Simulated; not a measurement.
# Au2Na4, r2SCAN: a self-consistent calculation at fixed positions

Program: an electronic-structure code (development build), plane waves with its own PAW datasets. The cell is strained, with displaced atoms. It was generated, and needn't be a real material.

## Input

Lengths are in Å, energies in eV and positions fractional. Keys for the starting density, mixing and convergence are left out.

```yaml
crystal:
  lattice:
    - [0.000402, -0.000336, 5.557933]
    - [3.732181, -3.732287, 2.779462]
    - [3.731951, 3.732458, -2.778922]
  atoms:
    - { symbol: Au, position: [0.248056, 0.019108, 0.998312] }
    - { symbol: Au, position: [0.774711, 0.974429, 0.01331] }
    - { symbol: Na, position: [0.659789, 0.519464, 0.825063] }
    - { symbol: Na, position: [0.125646, 0.200169, 0.494091] }
    - { symbol: Na, position: [0.33998, 0.464816, 0.193551] }
    - { symbol: Na, position: [0.868739, 0.814039, 0.520357] }
kpoints:
  mp_grid: { grid: [4, 4, 4], shift: [0.0, 0.5, 0.5] }
magnetization:
  spin_polarized: false
scf:
  occupations: { method: fermi_dirac }
  lower_state_search: "off"
hamiltonian:
  pseudopotentials: { kind: paw }
  xc: r2scan
basis:
  ecutwfc: 500
```

## Result

- Free energy: -32283.0170 eV per cell, -5380.5028 eV per atom (its zero depends on the PAW datasets)
- Energy extrapolated to zero smearing: -32282.9905 eV per cell
- Valence electrons: 74
- k-points at the start of the run: 32
- Spin: not polarised

Electrons near each atom are the smooth valence density's integral over a sphere (radii in Å: Au 1.40, Na 1.40). The spheres may overlap, only waves up to 11 Å⁻¹ are summed, and the values aren't ionic charges.

| Atom | Electrons |
|---|---|
| Au 1 | 17.82 |
| Au 2 | 17.81 |
| Na 3 | 8.28 |
| Na 4 | 8.27 |
| Na 5 | 8.29 |
| Na 6 | 8.27 |

Long-wave Fourier components of the smooth valence density, as its integral over the cell times exp(-iG·r), in electrons:

| h k l | d, Å | Re | Im |
|---|---|---|---|
| 0 0 1 | 5.278 | 23.0 | -0.84 |
| 0 1 0 | 5.278 | 22.1 | -0.36 |
| 1 1 -1 | 4.458 | -5.91 | -0.95 |
| 1 1 0 | 4.458 | -2.50 | 0.56 |
| 1 0 0 | 4.458 | 4.91 | 0.00 |
| 1 0 -1 | 4.457 | 0.04 | -0.14 |
| 0 1 -1 | 3.732 | 19.7 | 1.16 |
| 0 1 1 | 3.732 | 13.5 | 0.17 |
| 1 2 -1 | 2.862 | 17.7 | 1.28 |
| 1 2 0 | 2.862 | -20.2 | 0.78 |
| 1 1 -2 | 2.862 | -23.0 | -2.59 |
| 1 1 1 | 2.862 | 17.5 | -0.43 |
| 1 0 1 | 2.862 | -19.7 | 0.70 |
| 1 0 -2 | 2.862 | 19.8 | 2.30 |

This state isn't known to be the ground state.
